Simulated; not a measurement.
# Zn2Rh2, RPBE: a self-consistent calculation at fixed positions

Program: an electronic-structure code (development build), plane waves with its own PAW datasets. The cell is a known structure type with other elements put in, then strained and with its atoms displaced. It was generated, and needn't be a real material.

## Input

Lengths are in Å, energies in eV and positions fractional. Keys for the starting density, mixing and convergence are left out.

```yaml
crystal:
  lattice:
    - [4.124599, 0.005617, 0.034702]
    - [0.005617, 4.134007, -0.000741]
    - [0.02832, -0.000605, 3.35957]
  atoms:
    - { symbol: Zn, position: [0.042228, 0.508171, 0.511443] }
    - { symbol: Zn, position: [0.491499, 0.0441, 0.603274] }
    - { symbol: Rh, position: [0.971011, 0.087627, 0.974457] }
    - { symbol: Rh, position: [0.470162, 0.518702, 0.011084] }
kpoints:
  mp_grid: { grid: [5, 4, 5], shift: [0.0, 0.5, 0.5] }
magnetization:
  spin_polarized: false
scf:
  occupations: { method: fermi_dirac }
  lower_state_search: "off"
hamiltonian:
  pseudopotentials: { kind: paw }
  xc: rpbe
basis:
  ecutwfc: 420
```

## Result

- Free energy: -19469.7438 eV per cell, -4867.4360 eV per atom (its zero depends on the PAW datasets)
- Energy extrapolated to zero smearing: -19469.6990 eV per cell
- Valence electrons: 58
- k-points at the start of the run: 50
- Spin: not polarised

Electrons near each atom are the smooth valence density's integral over a sphere (radii in Å: Zn 1.40, Rh 1.40). The spheres may overlap, only waves up to 11 Å⁻¹ are summed, and the values aren't ionic charges.

| Atom | Electrons |
|---|---|
| Zn 1 | 11.71 |
| Zn 2 | 11.70 |
| Rh 3 | 16.37 |
| Rh 4 | 16.33 |

Long-wave Fourier components of the smooth valence density, as its integral over the cell times exp(-iG·r), in electrons:

| h k l | d, Å | Re | Im |
|---|---|---|---|
| 0 1 0 | 4.134 | -2.23 | -7.56 |
| 1 0 0 | 4.124 | -0.31 | -3.16 |
| 0 0 1 | 3.359 | 7.19 | 7.17 |
| 1 1 0 | 2.924 | 4.25 | 1.40 |
| 1 -1 0 | 2.916 | 1.79 | 9.27 |
| 1 0 1 | 2.626 | -1.40 | 0.26 |
| 0 1 -1 | 2.607 | -1.77 | -8.37 |
| 0 1 1 | 2.607 | 2.51 | 3.42 |
| 1 0 -1 | 2.583 | -1.37 | 4.29 |
| 1 1 1 | 2.218 | 26.1 | -9.49 |
| 1 -1 1 | 2.215 | 25.5 | 3.71 |
| 1 1 -1 | 2.193 | 27.0 | -1.62 |
| 1 -1 -1 | 2.189 | 24.0 | 11.6 |
| 0 2 0 | 2.067 | 22.1 | -12.0 |

This state isn't known to be the ground state.
